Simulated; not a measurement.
# Pr2O12C6H6, a composed functional: a self-consistent calculation at fixed positions

Program: an electronic-structure code (development build), plane waves with its own PAW datasets. The cell is a slab in vacuum. It was generated, and needn't be a real material.

## Input

Lengths are in Å, energies in eV and positions fractional. Keys for the starting density, mixing and convergence are left out.

```yaml
crystal:
  lattice:
    - [6.268915, 0.0, 0.0]
    - [-2.668099, -5.596355, 0.0]
    - [0.0, 0.0, 17.58203]
  atoms:
    - { symbol: Pr, position: [0.114711, 0.138578, 0.108605], spin: 2.0 }
    - { symbol: Pr, position: [0.36176, 0.386435, 0.318732], spin: 2.0 }
    - { symbol: O, position: [0.784227, 0.798723, 0.168041] }
    - { symbol: O, position: [0.054662, 0.062905, 0.379422] }
    - { symbol: O, position: [0.084927, 0.514315, 0.082897] }
    - { symbol: O, position: [0.344466, 0.761257, 0.298807] }
    - { symbol: O, position: [0.49125, 0.083301, 0.079621] }
    - { symbol: O, position: [0.743319, 0.34891, 0.299448] }
    - { symbol: O, position: [0.460212, 0.45439, 0.180791] }
    - { symbol: O, position: [0.689393, 0.709393, 0.392076] }
    - { symbol: O, position: [0.019432, 0.765552, 0.020245] }
    - { symbol: O, position: [0.278678, 0.043733, 0.237868] }
    - { symbol: O, position: [0.755325, 0.003624, 0.020199] }
    - { symbol: O, position: [0.00961, 0.26512, 0.230816] }
    - { symbol: C, position: [0.633094, 0.630912, 0.142839] }
    - { symbol: C, position: [0.87609, 0.876372, 0.355429] }
    - { symbol: C, position: [0.031893, 0.582066, 0.026981] }
    - { symbol: C, position: [0.277448, 0.814615, 0.239505] }
    - { symbol: C, position: [0.569618, 0.001061, 0.027851] }
    - { symbol: C, position: [0.815632, 0.277878, 0.241221] }
    - { symbol: H, position: [0.602586, 0.630213, 0.078314] }
    - { symbol: H, position: [0.859725, 0.879309, 0.292935] }
    - { symbol: H, position: [0.219901, 0.712904, 0.191095] }
    - { symbol: H, position: [0.46199, 0.954318, 0.409931] }
    - { symbol: H, position: [0.691007, 0.219612, 0.193389] }
    - { symbol: H, position: [0.929682, 0.466461, 0.403944] }
kpoints:
  mp_grid: { grid: [3, 3, 1], shift: [0.0, 0.0, 0.0] }
magnetization:
  spin_polarized: true
scf:
  occupations: { method: fermi_dirac }
hamiltonian:
  pseudopotentials: { kind: paw }
  xc:
    exchange: { pbe: { weight: 1.0, kappa: 0.707, mu: 0.12 } }
    correlation: pbe
basis:
  ecutwfc: 420
```

## Result

- Free energy: -21920.4964 eV per cell, -843.0960 eV per atom (its zero depends on the PAW datasets)
- Energy extrapolated to zero smearing: -21920.2554 eV per cell
- Valence electrons: 128
- k-points at the start of the run: 5
- Spin: collinear
- Total spin moment of the cell: about 4.1 μB

Electrons near each atom are the smooth valence density's integral over a sphere (radii in Å: Pr 1.40, O 0.95, C 1.06, H 0.66). The spheres may overlap, only waves up to 11 Å⁻¹ are summed, and the values aren't ionic charges. The spin moments are the program's own, from other spheres that don't overlap.

| Atom | Electrons | Spin moment, μB |
|---|---|---|
| Pr 1 | 10.32 | 2.05 |
| Pr 2 | 10.35 | 1.93 |
| O 3 | 6.12 | 0.00 |
| O 4 | 5.89 | -0.01 |
| O 5 | 6.08 | -0.07 |
| O 6 | 5.98 | -0.02 |
| O 7 | 5.93 | 0.07 |
| O 8 | 5.89 | 0.03 |
| O 9 | 5.86 | -0.01 |
| O 10 | 5.78 | 0.00 |
| O 11 | 6.04 | -0.07 |
| O 12 | 5.76 | -0.01 |
| O 13 | 6.05 | 0.05 |
| O 14 | 5.96 | -0.01 |
| C 15 | 5.73 | 0.00 |
| C 16 | 5.10 | 0.00 |
| C 17 | 6.00 | -0.12 |
| C 18 | 5.26 | 0.00 |
| C 19 | 5.71 | 0.12 |
| C 20 | 5.49 | 0.00 |
| H 21 | 0.81 | 0.00 |
| H 22 | 0.86 | 0.00 |
| H 23 | 0.94 | 0.00 |
| H 24 | 0.44 | -0.69 |
| H 25 | 0.87 | 0.00 |
| H 26 | 0.44 | 0.63 |

Long-wave Fourier components of the smooth valence density, as its integral over the cell times exp(-iG·r), in electrons:

| h k l | d, Å | Re | Im |
|---|---|---|---|
| 0 0 1 | 17.582 | 28.5 | -87.8 |
| 0 0 2 | 8.791 | -16.8 | -11.9 |
| 0 0 3 | 5.861 | 20.6 | -12.2 |
| 1 0 0 | 5.659 | 7.04 | -3.02 |
| 0 1 0 | 5.596 | 7.70 | -2.33 |
| 1 0 1 | 5.387 | 1.06 | -0.30 |
| 1 0 -1 | 5.387 | 14.1 | -0.20 |
| 0 1 1 | 5.333 | 0.18 | 0.31 |
| 0 1 -1 | 5.333 | 14.4 | 0.76 |
| 1 -1 0 | 5.272 | 14.7 | 3.03 |
| 1 -1 1 | 5.050 | -8.26 | -14.3 |
| 1 -1 -1 | 5.050 | -12.4 | 14.7 |
| 1 0 2 | 4.758 | 6.64 | 6.23 |
| 1 0 -2 | 4.758 | 12.7 | 13.6 |

This state isn't known to be the ground state. An open f shell has many self-consistent states, and a run often ends in a higher one.
